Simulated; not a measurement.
# Bi2Pt2O6, a composed functional: a self-consistent calculation at fixed positions

Program: an electronic-structure code (development build), plane waves with its own PAW datasets. The cell is a known structure type with other elements put in, then strained and with its atoms displaced. It was generated, and needn't be a real material.

## Input

Lengths are in Å, energies in eV and positions fractional. Keys for the starting density, mixing and convergence are left out.

```yaml
crystal:
  lattice:
    - [4.081186, 0.068629, 0.062737]
    - [0.113257, 6.562625, -0.00255]
    - [-0.617834, -0.014446, 6.25254]
  atoms:
    - { symbol: Bi, position: [0.554955, 0.252962, 0.328013] }
    - { symbol: Bi, position: [0.427734, 0.758192, 0.668169] }
    - { symbol: Pt, position: [0.99159, 0.993878, 0.997332] }
    - { symbol: Pt, position: [0.010964, 0.50799, 0.010178] }
    - { symbol: O, position: [0.300325, 0.03927, 0.29256] }
    - { symbol: O, position: [0.700486, 0.540045, 0.705146] }
    - { symbol: O, position: [0.697349, 0.957901, 0.705146] }
    - { symbol: O, position: [0.303446, 0.458543, 0.292075] }
    - { symbol: O, position: [0.696325, 0.244726, 0.06663] }
    - { symbol: O, position: [0.298575, 0.753754, 0.940652] }
kpoints:
  mp_grid: { grid: [5, 3, 3], shift: [0.5, 0.0, 0.5] }
magnetization:
  spin_polarized: false
scf:
  occupations: { method: cold, width: 0.0218 }
  lower_state_search: "off"
hamiltonian:
  pseudopotentials: { kind: paw }
  xc: { exchange: r2scan, correlation: pbe }
basis:
  ecutwfc: 500
```

## Result

- Free energy: -53280.9426 eV per cell, -5328.0943 eV per atom (its zero depends on the PAW datasets)
- Energy extrapolated to zero smearing: -53280.9427 eV per cell
- Valence electrons: 102
- k-points at the start of the run: 23
- Spin: not polarised

Electrons near each atom are the smooth valence density's integral over a sphere (radii in Å: Bi 1.40, Pt 1.40, O 0.95). The spheres may overlap, only waves up to 11 Å⁻¹ are summed, and the values aren't ionic charges.

| Atom | Electrons |
|---|---|
| Bi 1 | 14.68 |
| Bi 2 | 14.30 |
| Pt 3 | 16.92 |
| Pt 4 | 16.78 |
| O 5 | 5.84 |
| O 6 | 5.81 |
| O 7 | 5.89 |
| O 8 | 6.02 |
| O 9 | 5.88 |
| O 10 | 5.87 |

Long-wave Fourier components of the smooth valence density, as its integral over the cell times exp(-iG·r), in electrons:

| h k l | d, Å | Re | Im |
|---|---|---|---|
| 0 1 0 | 6.560 | 0.74 | 1.46 |
| 0 0 1 | 6.261 | 23.7 | -1.15 |
| 0 1 -1 | 4.533 | 28.0 | -0.66 |
| 0 1 1 | 4.526 | -27.8 | 2.74 |
| 1 0 0 | 4.066 | -1.69 | -1.24 |
| 1 0 -1 | 3.547 | 39.5 | 0.03 |
| 1 1 0 | 3.509 | 11.2 | 2.82 |
| 1 -1 0 | 3.405 | -11.6 | -0.46 |
| 1 0 1 | 3.288 | 21.5 | 0.10 |
| 0 2 0 | 3.280 | 13.3 | 1.04 |
| 1 1 -1 | 3.160 | -10.1 | 1.83 |
| 0 0 2 | 3.131 | 4.30 | -1.83 |
| 1 -1 -1 | 3.081 | 9.41 | 0.62 |
| 1 1 1 | 2.971 | 20.9 | 3.29 |

This state isn't known to be the ground state.
